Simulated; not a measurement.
# SrAlGeO, B3LYP: a self-consistent calculation at fixed positions

Program: an electronic-structure code (development build), plane waves with its own PAW datasets. The cell is a known structure type with other elements put in, then strained and with its atoms displaced. It was generated, and needn't be a real material.

## Input

Lengths are in Å, energies in eV and positions fractional. Keys for the starting density, mixing and convergence are left out.

```yaml
crystal:
  lattice:
    - [2.143947, 3.667533, 0.001014]
    - [-2.123798, 3.6559, 0.020477]
    - [-0.023366, 0.014896, 5.082607]
  atoms:
    - { symbol: Sr, position: [0.002596, 0.002956, 0.990618] }
    - { symbol: Al, position: [0.689093, 0.673725, 0.557677] }
    - { symbol: Ge, position: [0.315784, 0.337212, 0.449136] }
    - { symbol: O, position: [0.677397, 0.665437, 0.841978] }
kpoints:
  mp_grid: { grid: [3, 3, 2], shift: [0, 0, 0] }
magnetization:
  spin_polarized: false
scf:
  occupations: { method: fermi_dirac }
hamiltonian:
  pseudopotentials: { kind: paw }
  xc: b3lyp
basis:
  ecutwfc: 420
```

## Result

The hybrid ran on the mesh above. Its free energy and density were then corrected to a 5×5×4 mesh, by adding the change that a BLYP run showed between the two meshes.

- Free energy: -8971.8987 eV per cell, -2242.9747 eV per atom (its zero depends on the PAW datasets)
- Valence electrons: 33
- k-points at the start of the run: 10
- Spin: not polarised

Electrons near each atom are the smooth valence density's integral over a sphere (radii in Å: Sr 1.40, Al 1.40, Ge 1.40, O 0.95). The spheres may overlap, only waves up to 11 Å⁻¹ are summed, and the values aren't ionic charges.

| Atom | Electrons |
|---|---|
| Sr 1 | 8.02 |
| Al 2 | 4.29 |
| Ge 3 | 13.14 |
| O 4 | 5.95 |

Long-wave Fourier components of the smooth valence density, as its integral over the cell times exp(-iG·r), in electrons:

| h k l | d, Å | Re | Im |
|---|---|---|---|
| 0 0 1 | 5.082 | -2.89 | 1.82 |
| 1 0 0 | 3.696 | -1.26 | -4.47 |
| 0 1 0 | 3.678 | -2.99 | -4.02 |
| 1 1 0 | 3.662 | -3.99 | 3.63 |
| 1 0 -1 | 2.996 | 13.8 | 10.5 |
| 0 1 1 | 2.995 | 2.24 | 9.38 |
| 1 0 1 | 2.982 | 0.90 | 9.97 |
| 1 1 1 | 2.979 | 14.7 | -9.77 |
| 0 1 -1 | 2.965 | 14.3 | 9.75 |
| 1 1 -1 | 2.963 | 2.87 | -9.21 |
| 0 0 2 | 2.541 | 9.31 | 9.42 |
| 1 -1 0 | 2.134 | 13.5 | 0.76 |
| 2 1 0 | 2.124 | 13.4 | 0.91 |
| 1 2 0 | 2.114 | 13.5 | 0.15 |

This state isn't known to be the ground state.
